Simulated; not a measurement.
# Ru2MnSn, PBE: a self-consistent calculation at fixed positions

Program: an electronic-structure code (development build), plane waves with its own PAW datasets. The cell is a known structure type with other elements put in, then strained and with its atoms displaced. It was generated, and needn't be a real material.

## Input

Lengths are in Å, energies in eV and positions fractional. Keys for the starting density, mixing and convergence are left out.

```yaml
crystal:
  lattice:
    - [-0.031583, 3.238295, 3.211972]
    - [3.180341, -0.040456, 3.220845]
    - [3.164054, 3.23088, -0.024169]
  atoms:
    - { symbol: Ru, position: [0.249752, 0.242996, 0.270636] }
    - { symbol: Ru, position: [0.761872, 0.757316, 0.788794] }
    - { symbol: Mn, position: [0.976615, 0.996691, 0.007931] }
    - { symbol: Sn, position: [0.487336, 0.538435, 0.505551] }
kpoints:
  mp_grid: { grid: [5, 5, 5], shift: [0.0, 0.0, 0.0] }
magnetization:
  spin_polarized: false
scf:
  occupations: { method: fermi_dirac }
  lower_state_search: "off"
hamiltonian:
  pseudopotentials: { kind: paw }
  xc: pbe
basis:
  ecutwfc: 420
```

## Result

- Free energy: -21678.8451 eV per cell, -5419.7113 eV per atom (its zero depends on the PAW datasets)
- Energy extrapolated to zero smearing: -21678.6874 eV per cell
- Valence electrons: 61
- k-points at the start of the run: 63
- Spin: not polarised

Electrons near each atom are the smooth valence density's integral over a sphere (radii in Å: Ru 1.40, Mn 1.40, Sn 1.40). The spheres may overlap, only waves up to 11 Å⁻¹ are summed, and the values aren't ionic charges.

| Atom | Electrons |
|---|---|
| Ru 1 | 15.01 |
| Ru 2 | 15.04 |
| Mn 3 | 14.35 |
| Sn 4 | 12.43 |

Long-wave Fourier components of the smooth valence density, as the integral over the cell of the density times exp(-iG·r), in electrons:

| h k l | d, Å | Re | Im |
|---|---|---|---|
| 0 1 0 | 3.747 | 3.39 | 2.54 |
| 1 0 0 | 3.734 | 2.85 | 0.91 |
| 0 0 1 | 3.722 | 3.35 | -0.49 |
| 1 1 1 | 3.685 | -0.93 | 3.94 |
| 1 0 1 | 3.254 | -0.55 | 6.08 |
| 1 1 0 | 3.228 | -1.26 | 1.20 |
| 0 1 1 | 3.188 | -0.89 | 1.14 |
| 0 1 -1 | 2.304 | 28.6 | 1.97 |
| 1 -1 0 | 2.294 | 28.5 | 2.51 |
| 2 1 1 | 2.280 | 27.6 | -2.07 |
| 1 0 -1 | 2.274 | 28.2 | 4.44 |
| 1 2 1 | 2.263 | 27.1 | -4.47 |
| 1 1 2 | 2.260 | 26.7 | -6.26 |
| 1 -1 1 | 1.970 | 2.99 | -0.98 |

This state isn't known to be the ground state. Spin polarisation was switched off, and a magnetic state may lie much lower.
